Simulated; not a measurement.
# Au2InYb, PBE: a self-consistent calculation at fixed positions

Program: an electronic-structure code (development build), plane waves with its own PAW datasets. The cell is disordered. It was generated, and needn't be a real material.

## Input

Lengths are in Å, energies in eV and positions fractional. Keys for the starting density, mixing and convergence are left out.

```yaml
crystal:
  lattice:
    - [4.1545, 0.773002, 0.500667]
    - [0.00053, 4.365737, -0.994269]
    - [1.105414, -0.165291, 5.166952]
  atoms:
    - { symbol: Au, position: [0.73484, 0.031443, 0.679046] }
    - { symbol: Au, position: [0.348196, 0.625101, 0.258668] }
    - { symbol: In, position: [0.883144, 0.176504, 0.205205] }
    - { symbol: Yb, position: [0.112812, 0.515915, 0.794656] }
kpoints:
  mp_grid: { grid: [5, 4, 4], shift: [0.0, 0.5, 0.5] }
magnetization:
  spin_polarized: false
scf:
  occupations: { method: fermi_dirac }
  lower_state_search: "off"
hamiltonian:
  pseudopotentials: { kind: paw }
  xc: pbe
basis:
  ecutwfc: 420
```

## Result

- Free energy: -45692.8614 eV per cell, -11423.2153 eV per atom (its zero depends on the PAW datasets)
- Energy extrapolated to zero smearing: -45692.7963 eV per cell
- Valence electrons: 75
- k-points at the start of the run: 40
- Spin: not polarised

Electrons near each atom are the smooth valence density's integral over a sphere (radii in Å: Au 1.40, In 1.40, Yb 1.40). The spheres may overlap, only waves up to 11 Å⁻¹ are summed, and the values aren't ionic charges.

| Atom | Electrons |
|---|---|
| Au 1 | 17.90 |
| Au 2 | 17.89 |
| In 3 | 11.58 |
| Yb 4 | 22.14 |

Long-wave Fourier components of the smooth valence density, as its integral over the cell times exp(-iG·r), in electrons:

| h k l | d, Å | Re | Im |
|---|---|---|---|
| 0 0 1 | 4.766 | 0.89 | 8.06 |
| 0 1 0 | 4.202 | -10.9 | 0.84 |
| 1 0 0 | 3.914 | 11.5 | -3.51 |
| 0 1 -1 | 3.799 | -12.1 | -1.72 |
| 1 0 1 | 3.779 | 0.31 | 6.89 |
| 1 1 0 | 3.303 | 9.45 | 24.3 |
| 1 -1 1 | 2.823 | -3.40 | -12.4 |
| 1 1 1 | 2.797 | -23.7 | -28.8 |
| 0 1 1 | 2.752 | -5.48 | -1.51 |
| 1 1 -1 | 2.639 | 18.2 | 23.0 |
| 1 0 -1 | 2.594 | 9.00 | -16.7 |
| 1 -1 0 | 2.564 | -18.5 | 34.1 |
| 1 0 2 | 2.478 | 8.36 | 9.71 |
| 0 1 -2 | 2.425 | 16.4 | 14.8 |

This state isn't known to be the ground state.
